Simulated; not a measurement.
# Pd5Ce, a composed functional: a self-consistent calculation at fixed positions

Program: an electronic-structure code (development build), plane waves with its own PAW datasets. The cell is strained, with displaced atoms. It was generated, and needn't be a real material.

## Input

Lengths are in Å, energies in eV and positions fractional. Keys for the starting density, mixing and convergence are left out.

```yaml
crystal:
  lattice:
    - [2.757341, 4.778544, -0.000351]
    - [-2.754699, 4.777019, -0.00013]
    - [-0.000172, -0.000216, 4.286282]
  atoms:
    - { symbol: Pd, position: [0.351514, 0.325851, 0.029533] }
    - { symbol: Pd, position: [0.678776, 0.679395, 0.058783] }
    - { symbol: Ce, position: [0.014871, 0.983419, 0.010994] }
    - { symbol: Pd, position: [0.4931, 0.505743, 0.481782] }
    - { symbol: Pd, position: [0.493318, 0.016803, 0.472288] }
    - { symbol: Pd, position: [0.028486, 0.552608, 0.485694] }
kpoints:
  mp_grid: { grid: [4, 4, 4], shift: [0.0, 0.0, 0.0] }
magnetization:
  spin_polarized: false
scf:
  occupations: { method: cold, width: 0.1793 }
  lower_state_search: "off"
hamiltonian:
  pseudopotentials: { kind: paw }
  xc: { exchange: rpw86, correlation: pbe }
basis:
  ecutwfc: 420
```

## Result

- Free energy: -41723.4104 eV per cell, -6953.9017 eV per atom (its zero depends on the PAW datasets)
- Energy extrapolated to zero smearing: -41723.4022 eV per cell
- Valence electrons: 102
- k-points at the start of the run: 36
- Spin: not polarised

Electrons near each atom are the smooth valence density's integral over a sphere (radii in Å: Pd 1.40, Ce 1.40). The spheres may overlap, only waves up to 11 Å⁻¹ are summed, and the values aren't ionic charges.

| Atom | Electrons |
|---|---|
| Pd 1 | 17.52 |
| Pd 2 | 17.47 |
| Ce 3 | 9.20 |
| Pd 4 | 17.49 |
| Pd 5 | 17.50 |
| Pd 6 | 17.49 |

Long-wave Fourier components of the smooth valence density, as its integral over the cell times exp(-iG·r), in electrons:

| h k l | d, Å | Re | Im |
|---|---|---|---|
| 1 1 0 | 4.778 | -21.3 | 10.3 |
| 1 0 0 | 4.776 | -22.9 | -3.21 |
| 0 1 0 | 4.774 | -19.8 | 4.92 |
| 0 0 1 | 4.286 | -8.08 | -13.8 |
| 1 1 -1 | 3.191 | 3.75 | -9.88 |
| 1 1 1 | 3.190 | 2.30 | 0.28 |
| 1 0 -1 | 3.190 | 3.28 | -1.96 |
| 1 0 1 | 3.190 | 6.84 | 8.66 |
| 0 1 1 | 3.189 | 8.43 | -0.07 |
| 0 1 -1 | 3.189 | 4.03 | -5.87 |
| 2 1 0 | 2.759 | 16.5 | 1.38 |
| 1 2 0 | 2.757 | 10.8 | -8.19 |
| 1 -1 0 | 2.756 | 14.6 | -4.86 |
| 2 2 0 | 2.389 | 18.6 | -7.14 |

This state isn't known to be the ground state.
